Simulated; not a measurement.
# O3Cr, PBE: a self-consistent calculation at fixed positions

Program: an electronic-structure code (development build), plane waves with its own PAW datasets. The system is an isolated atom, molecule or cluster in a periodic box.

## Input

Lengths are in Å, energies in eV and positions fractional. Keys for the starting density, mixing and convergence are left out.

```yaml
crystal:
  lattice:
    - [12.126885, 0.0, 0.0]
    - [0.0, 12.126885, 0.0]
    - [0.0, 0.0, 12.126885]
  atoms:
    - { symbol: O, position: [0.5, 0.5, 0.5] }
    - { symbol: Cr, position: [0.5, 0.395875948, 0.5842316] }
    - { symbol: O, position: [0.395875948, 0.395875948, 0.6684632] }
    - { symbol: O, position: [0.5, 0.291751896, 0.5] }
kpoints:
  mp_grid: { grid: [1, 1, 1], shift: [0.0, 0.0, 0.0] }
magnetization:
  spin_polarized: false
scf:
  occupations: { method: gaussian, width: 0.0388 }
  lower_state_search: "off"
hamiltonian:
  pseudopotentials: { kind: paw }
  xc: pbe
basis:
  ecutwfc: 420
```

## Result

- Free energy: -5076.4041 eV per cell, -1269.1010 eV per atom (its zero depends on the PAW datasets)
- Energy extrapolated to zero smearing: -5076.4041 eV per cell
- Valence electrons: 32
- k-points at the start of the run: 1
- Spin: not polarised

Electrons near each atom are the smooth valence density's integral over a sphere (radii in Å: O 0.95, Cr 1.40). The spheres may overlap, only waves up to 11 Å⁻¹ are summed, and the values aren't ionic charges.

| Atom | Electrons |
|---|---|
| O 1 | 5.58 |
| Cr 2 | 15.96 |
| O 3 | 5.59 |
| O 4 | 5.58 |

Long-wave Fourier components of the smooth valence density, as its integral over the cell times exp(-iG·r), in electrons:

| h k l | d, Å | Re | Im |
|---|---|---|---|
| 0 0 1 | 12.127 | -26.4 | 11.7 |
| 0 1 0 | 12.127 | -22.7 | -17.4 |
| 1 0 0 | 12.127 | -30.0 | -3.88 |
| 0 1 1 | 8.575 | 25.4 | 5.05 |
| 0 1 -1 | 8.575 | 11.5 | 23.2 |
| 1 0 1 | 8.575 | 28.5 | -8.54 |
| 1 0 -1 | 8.575 | 21.8 | 12.3 |
| 1 1 0 | 8.575 | 18.9 | 19.3 |
| 1 -1 0 | 8.575 | 23.5 | -13.3 |
| 1 1 1 | 7.002 | -25.2 | -8.82 |
| 1 1 -1 | 7.002 | -7.71 | -21.0 |
| 1 -1 1 | 7.002 | -15.0 | 22.0 |
| 1 -1 -1 | 7.002 | -22.3 | 2.01 |
| 0 0 2 | 6.063 | 14.4 | -15.2 |

This state isn't known to be the ground state.
